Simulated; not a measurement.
# Na, B3LYP: a self-consistent calculation at fixed positions

Program: an electronic-structure code (development build), plane waves with its own PAW datasets. The system is an isolated atom, molecule or cluster in a periodic box.

## Input

Lengths are in Å, energies in eV and positions fractional. Keys for the starting density, mixing and convergence are left out.

```yaml
crystal:
  lattice:
    - [10.161099, 0.0, 0.0]
    - [0.0, 10.161099, 0.0]
    - [0.0, 0.0, 10.161099]
  atoms:
    - { symbol: Na, position: [0.5, 0.5, 0.5], spin: 1.0 }
kpoints:
  mp_grid: { grid: [1, 1, 1], shift: [0, 0, 0] }
magnetization:
  spin_polarized: true
scf:
  occupations: { method: fermi_dirac }
hamiltonian:
  pseudopotentials: { kind: paw }
  xc: b3lyp
basis:
  ecutwfc: 420
```

## Result

- Free energy: -1488.8985 eV per cell, -1488.8985 eV per atom (its zero depends on the PAW datasets)
- Energy extrapolated to zero smearing: -1488.8983 eV per cell
- Valence electrons: 9
- k-points at the start of the run: 1
- Spin: collinear
- Total spin moment of the cell: about 1.0 μB

Electrons near each atom are the smooth valence density's integral over a sphere (radii in Å: Na 1.40). The spheres may overlap, only waves up to 11 Å⁻¹ are summed, and the values aren't ionic charges. The spin moments are the program's own, from other spheres that don't overlap.

| Atom | Electrons | Spin moment, μB |
|---|---|---|
| Na 1 | 8.17 | 0.98 |

Long-wave Fourier components of the smooth valence density, as its integral over the cell times exp(-iG·r), in electrons:

| h k l | d, Å | Re | Im |
|---|---|---|---|
| 0 0 1 | 10.161 | -8.58 | 0.00 |
| 0 1 0 | 10.161 | -8.58 | 0.00 |
| 1 0 0 | 10.161 | -8.58 | 0.00 |
| 0 1 1 | 7.185 | 8.25 | 0.00 |
| 0 1 -1 | 7.185 | 8.25 | 0.00 |
| 1 0 1 | 7.185 | 8.25 | 0.00 |
| 1 0 -1 | 7.185 | 8.25 | 0.00 |
| 1 1 0 | 7.185 | 8.25 | 0.00 |
| 1 -1 0 | 7.185 | 8.25 | 0.00 |
| 1 1 1 | 5.867 | -7.98 | 0.00 |
| 1 1 -1 | 5.867 | -7.98 | 0.00 |
| 1 -1 1 | 5.867 | -7.98 | 0.00 |
| 1 -1 -1 | 5.867 | -7.98 | 0.00 |
| 0 0 2 | 5.080 | 7.77 | 0.00 |

This state isn't known to be the ground state.
